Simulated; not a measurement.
# Cl, a composed functional: a self-consistent calculation at fixed positions

Program: an electronic-structure code (development build), plane waves with its own PAW datasets. The system is an isolated atom, molecule or cluster in a periodic box.

## Input

Lengths are in Å, energies in eV and positions fractional. Keys for the starting density, mixing and convergence are left out.

```yaml
crystal:
  lattice:
    - [8.560853, 0.0, 0.0]
    - [0.0, 9.713002, 0.0]
    - [0.0, 0.0, 8.3356]
  atoms:
    - { symbol: Cl, position: [0.872779, 0.351776, 0.762568] }
kpoints:
  mp_grid: { grid: [1, 1, 1], shift: [0.0, 0.0, 0.0] }
magnetization:
  spin_polarized: false
scf:
  occupations: { method: fermi_dirac }
  lower_state_search: "off"
hamiltonian:
  pseudopotentials: { kind: paw }
  xc: { exchange: { slater: 0.66, rpw86: 0.34 }, correlation: pbe }
basis:
  ecutwfc: 420
```

## Result

- Free energy: -1047.3525 eV per cell, -1047.3525 eV per atom (its zero depends on the PAW datasets)
- Energy extrapolated to zero smearing: -1047.2174 eV per cell
- Valence electrons: 7
- k-points at the start of the run: 1
- Spin: not polarised

Electrons near each atom are the smooth valence density's integral over a sphere (radii in Å: Cl 1.28). The spheres may overlap, only waves up to 11 Å⁻¹ are summed, and the values aren't ionic charges.

| Atom | Electrons |
|---|---|
| Cl 1 | 5.81 |

Long-wave Fourier components of the smooth valence density, as its integral over the cell times exp(-iG·r), in electrons:

| h k l | d, Å | Re | Im |
|---|---|---|---|
| 0 1 0 | 9.713 | -3.89 | -5.23 |
| 1 0 0 | 8.561 | 4.45 | 4.57 |
| 0 0 1 | 8.336 | 0.50 | 6.33 |
| 1 1 0 | 6.422 | 0.95 | -5.87 |
| 1 -1 0 | 6.422 | -5.89 | 0.78 |
| 0 1 1 | 6.326 | 4.45 | -3.89 |
| 0 1 -1 | 6.326 | -5.01 | 3.14 |
| 1 0 1 | 5.972 | -3.82 | 4.35 |
| 1 0 -1 | 5.972 | 4.46 | -3.70 |
| 1 1 1 | 5.088 | 5.38 | 0.44 |
| 1 1 -1 | 5.088 | -5.25 | -1.28 |
| 1 -1 1 | 5.088 | -1.13 | -5.28 |
| 1 -1 -1 | 5.088 | 0.29 | 5.39 |
| 0 2 0 | 4.856 | -1.52 | 5.05 |

This state isn't known to be the ground state.
